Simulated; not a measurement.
# PdGe, a composed functional: a self-consistent calculation at fixed positions

Program: an electronic-structure code (development build), plane waves with its own PAW datasets. The cell is a known structure type with other elements put in, at an estimated volume. It was generated, and needn't be a real material.

## Input

Lengths are in Å, energies in eV and positions fractional. Keys for the starting density, mixing and convergence are left out.

```yaml
crystal:
  lattice:
    - [0.0, 2.602478, 2.602478]
    - [2.602478, 0.0, 2.602478]
    - [2.602478, 2.602478, 0.0]
  atoms:
    - { symbol: Pd, position: [0.0, 0.0, 0.0] }
    - { symbol: Ge, position: [0.5, 0.5, 0.5] }
kpoints:
  mp_grid: { grid: [6, 6, 6], shift: [0.0, 0.0, 0.0] }
magnetization:
  spin_polarized: false
scf:
  occupations: { method: fermi_dirac, width: 0.053 }
  lower_state_search: "off"
hamiltonian:
  pseudopotentials: { kind: paw }
  xc: { exchange: r2scan, correlation: pbe }
basis:
  ecutwfc: 500
```

## Result

- Free energy: -11287.6608 eV per cell, -5643.8304 eV per atom (its zero depends on the PAW datasets)
- Energy extrapolated to zero smearing: -11287.6558 eV per cell
- Valence electrons: 32
- k-points at the start of the run: 16
- Spin: not polarised

Electrons near each atom are the smooth valence density's integral over a sphere (radii in Å: Pd 1.40, Ge 1.40). The spheres may overlap, only waves up to 11 Å⁻¹ are summed, and the values aren't ionic charges.

| Atom | Electrons |
|---|---|
| Pd 1 | 17.30 |
| Ge 2 | 13.00 |

Long-wave Fourier components of the smooth valence density, as its integral over the cell times exp(-iG·r), in electrons:

| h k l | d, Å | Re | Im |
|---|---|---|---|
| 0 0 1 | 3.005 | 2.05 | 0.00 |
| 0 1 0 | 3.005 | 2.05 | 0.00 |
| 1 0 0 | 3.005 | 2.05 | 0.00 |
| 1 1 1 | 3.005 | 2.05 | 0.00 |
| 0 1 1 | 2.603 | 19.1 | 0.00 |
| 1 0 1 | 2.603 | 19.1 | 0.00 |
| 1 1 0 | 2.603 | 19.1 | 0.00 |
| 0 1 -1 | 1.840 | 13.3 | 0.00 |
| 1 0 -1 | 1.840 | 13.3 | 0.00 |
| 1 1 2 | 1.840 | 13.3 | 0.00 |
| 1 2 1 | 1.840 | 13.3 | 0.00 |
| 1 -1 0 | 1.840 | 13.3 | 0.00 |
| 2 1 1 | 1.840 | 13.3 | 0.00 |
| 0 1 2 | 1.569 | -1.19 | 0.00 |

This state isn't known to be the ground state.
